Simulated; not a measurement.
# TmO3, a composed functional: a self-consistent calculation at fixed positions

Program: an electronic-structure code (development build), plane waves with its own PAW datasets. The system is an isolated atom, molecule or cluster in a periodic box.

## Input

Lengths are in Å, energies in eV and positions fractional. Keys for the starting density, mixing and convergence are left out.

```yaml
crystal:
  lattice:
    - [14.614718, 0.0, 0.0]
    - [0.0, 14.406385, 0.0]
    - [0.0, 0.0, 13.565707]
  atoms:
    - { symbol: Tm, position: [0.472103808, 0.499716802, 0.560282706] }
    - { symbol: O, position: [0.408155396, 0.414057777, 0.448204513] }
    - { symbol: O, position: [0.591844604, 0.414775864, 0.545086241] }
    - { symbol: O, position: [0.525477182, 0.585942223, 0.439717294] }
kpoints:
  mp_grid: { grid: [1, 1, 1], shift: [0.0, 0.0, 0.0] }
magnetization:
  spin_polarized: false
scf:
  occupations: { method: fermi_dirac }
  lower_state_search: "off"
hamiltonian:
  pseudopotentials: { kind: paw }
  xc: { exchange: { slater: 0.65, pbe: 0.35 }, correlation: vwn5 }
total_charge: 1
basis:
  ecutwfc: 420
```

## Result

- Free energy: -14459.9811 eV per cell, -3614.9953 eV per atom (its zero depends on the PAW datasets)
- Energy extrapolated to zero smearing: -14459.6558 eV per cell
- Valence electrons: 40
- k-points at the start of the run: 1
- Spin: not polarised

Electrons near each atom are the smooth valence density's integral over a sphere (radii in Å: Tm 1.40, O 0.95). The spheres may overlap, only waves up to 11 Å⁻¹ are summed, and the values aren't ionic charges.

| Atom | Electrons |
|---|---|
| Tm 1 | 20.85 |
| O 2 | 5.18 |
| O 3 | 5.19 |
| O 4 | 5.17 |

Long-wave Fourier components of the smooth valence density, as its integral over the cell times exp(-iG·r), in electrons:

| h k l | d, Å | Re | Im |
|---|---|---|---|
| 1 0 0 | 14.615 | -37.0 | -2.70 |
| 0 1 0 | 14.406 | -36.8 | -3.16 |
| 0 0 1 | 13.566 | -36.8 | 5.28 |
| 1 1 0 | 10.260 | 33.7 | 4.95 |
| 1 -1 0 | 10.260 | 34.7 | 0.62 |
| 1 0 1 | 9.943 | 33.8 | -2.73 |
| 1 0 -1 | 9.943 | 34.4 | 7.60 |
| 0 1 1 | 9.876 | 34.9 | -2.52 |
| 0 1 -1 | 9.876 | 32.9 | 8.58 |
| 1 1 1 | 8.183 | -32.0 | 1.95 |
| 1 1 -1 | 8.183 | -30.1 | -11.2 |
| 1 -1 1 | 8.183 | -30.9 | 3.86 |
| 1 -1 -1 | 8.183 | -33.0 | -4.71 |
| 2 0 0 | 7.307 | 29.3 | 5.10 |

This state isn't known to be the ground state.
